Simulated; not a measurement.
# Ru2VGa, r2SCAN: a self-consistent calculation at fixed positions

Program: an electronic-structure code (development build), plane waves with its own PAW datasets. The cell is a known structure type with other elements put in, then strained and with its atoms displaced. It was generated, and needn't be a real material.

## Input

Lengths are in Å, energies in eV and positions fractional. Keys for the starting density, mixing and convergence are left out.

```yaml
crystal:
  lattice:
    - [-0.037097, 3.16736, 3.007942]
    - [3.028489, 0.02337, 2.947476]
    - [3.112044, 3.190449, -0.060186]
  atoms:
    - { symbol: Ru, position: [0.199112, 0.292059, 0.319092] }
    - { symbol: Ru, position: [0.782492, 0.765968, 0.682909] }
    - { symbol: V, position: [0.509057, 0.512022, 0.492003] }
    - { symbol: Ga, position: [0.058268, 0.975935, 0.025225] }
kpoints:
  mp_grid: { grid: [5, 5, 5], shift: [0.0, 0.5, 0.5] }
magnetization:
  spin_polarized: false
scf:
  occupations: { method: fermi_dirac, width: 0.0118 }
  lower_state_search: "off"
hamiltonian:
  pseudopotentials: { kind: paw }
  xc: r2scan
basis:
  ecutwfc: 500
```

## Result

- Free energy: -18489.0775 eV per cell, -4622.2694 eV per atom (its zero depends on the PAW datasets)
- Energy extrapolated to zero smearing: -18489.0768 eV per cell
- Valence electrons: 58
- k-points at the start of the run: 63
- Spin: not polarised

Electrons near each atom are the smooth valence density's integral over a sphere (radii in Å: Ru 1.40, V 1.40, Ga 1.40). The spheres may overlap, only waves up to 11 Å⁻¹ are summed, and the values aren't ionic charges.

| Atom | Electrons |
|---|---|
| Ru 1 | 15.39 |
| Ru 2 | 15.33 |
| V 3 | 12.32 |
| Ga 4 | 12.51 |

Long-wave Fourier components of the smooth valence density, as the integral over the cell of the density times exp(-iG·r), in electrons:

| h k l | d, Å | Re | Im |
|---|---|---|---|
| 0 0 1 | 3.628 | -8.91 | -2.01 |
| 1 0 0 | 3.594 | 5.79 | -2.69 |
| 1 1 1 | 3.532 | 5.40 | -3.55 |
| 0 1 0 | 3.498 | -1.22 | 2.50 |
| 1 0 1 | 3.167 | -3.29 | -5.83 |
| 0 1 1 | 3.087 | 0.71 | 2.99 |
| 1 1 0 | 3.006 | -1.80 | -0.64 |
| 1 1 2 | 2.227 | 23.3 | -5.45 |
| 1 0 -1 | 2.197 | 23.8 | -1.55 |
| 1 -1 0 | 2.194 | 24.8 | -0.58 |
| 2 1 1 | 2.181 | 24.7 | -6.80 |
| 0 1 -1 | 2.180 | 25.4 | -0.72 |
| 1 2 1 | 2.112 | 24.2 | -6.18 |
| 1 0 2 | 1.911 | 5.74 | -4.17 |

This state isn't known to be the ground state.
